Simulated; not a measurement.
# Ge2LuRh2, PBE: a self-consistent calculation at fixed positions

Program: an electronic-structure code (development build), plane waves with its own PAW datasets. The cell is a known structure type with other elements put in, then strained and with its atoms displaced. It was generated, and needn't be a real material.

## Input

Lengths are in Å, energies in eV and positions fractional. Keys for the starting density, mixing and convergence are left out.

```yaml
crystal:
  lattice:
    - [-0.010809, 4.161887, -0.002306]
    - [4.205559, -0.010809, -0.007269]
    - [2.106014, 2.078279, -5.019024]
  atoms:
    - { symbol: Ge, position: [0.434859, 0.40647, 0.229936] }
    - { symbol: Ge, position: [0.63497, 0.578118, 0.783574] }
    - { symbol: Lu, position: [0.936211, 0.009676, 0.974457] }
    - { symbol: Rh, position: [0.742787, 0.279632, 0.446915] }
    - { symbol: Rh, position: [0.259245, 0.685006, 0.521243] }
kpoints:
  mp_grid: { grid: [5, 5, 4], shift: [0.0, 0.0, 0.0] }
magnetization:
  spin_polarized: false
scf:
  occupations: { method: fermi_dirac, width: 0.0131 }
  lower_state_search: "off"
hamiltonian:
  pseudopotentials: { kind: paw }
  xc: pbe
basis:
  ecutwfc: 420
```

## Result

- Free energy: -36129.6601 eV per cell, -7225.9320 eV per atom (its zero depends on the PAW datasets)
- Energy extrapolated to zero smearing: -36129.6592 eV per cell
- Valence electrons: 87
- k-points at the start of the run: 51
- Spin: not polarised

Electrons near each atom are the smooth valence density's integral over a sphere (radii in Å: Ge 1.40, Lu 1.40, Rh 1.40). The spheres may overlap, only waves up to 11 Å⁻¹ are summed, and the values aren't ionic charges.

| Atom | Electrons |
|---|---|
| Ge 1 | 14.01 |
| Ge 2 | 13.41 |
| Lu 3 | 22.83 |
| Rh 4 | 16.61 |
| Rh 5 | 16.46 |

Long-wave Fourier components of the smooth valence density, as the integral over the cell of the density times exp(-iG·r), in electrons:

| h k l | d, Å | Re | Im |
|---|---|---|---|
| 0 0 1 | 5.014 | -2.61 | 0.45 |
| 0 1 1 | 3.883 | 6.69 | 2.18 |
| 0 1 0 | 3.873 | -6.90 | -2.94 |
| 1 0 1 | 3.845 | 8.50 | 15.1 |
| 1 0 0 | 3.842 | -0.73 | 11.5 |
| 1 -1 0 | 2.966 | 13.9 | 4.85 |
| 1 1 1 | 2.951 | 12.4 | -0.16 |
| 0 1 2 | 2.621 | 29.6 | 4.61 |
| 0 1 -1 | 2.612 | 31.2 | -2.75 |
| 1 0 2 | 2.608 | 12.1 | 5.52 |
| 1 0 -1 | 2.605 | 19.5 | 2.73 |
| 1 -1 -1 | 2.555 | 33.9 | 0.37 |
| 1 -1 1 | 2.551 | 32.0 | 7.41 |
| 1 1 2 | 2.546 | 28.0 | 15.2 |

This state isn't known to be the ground state.
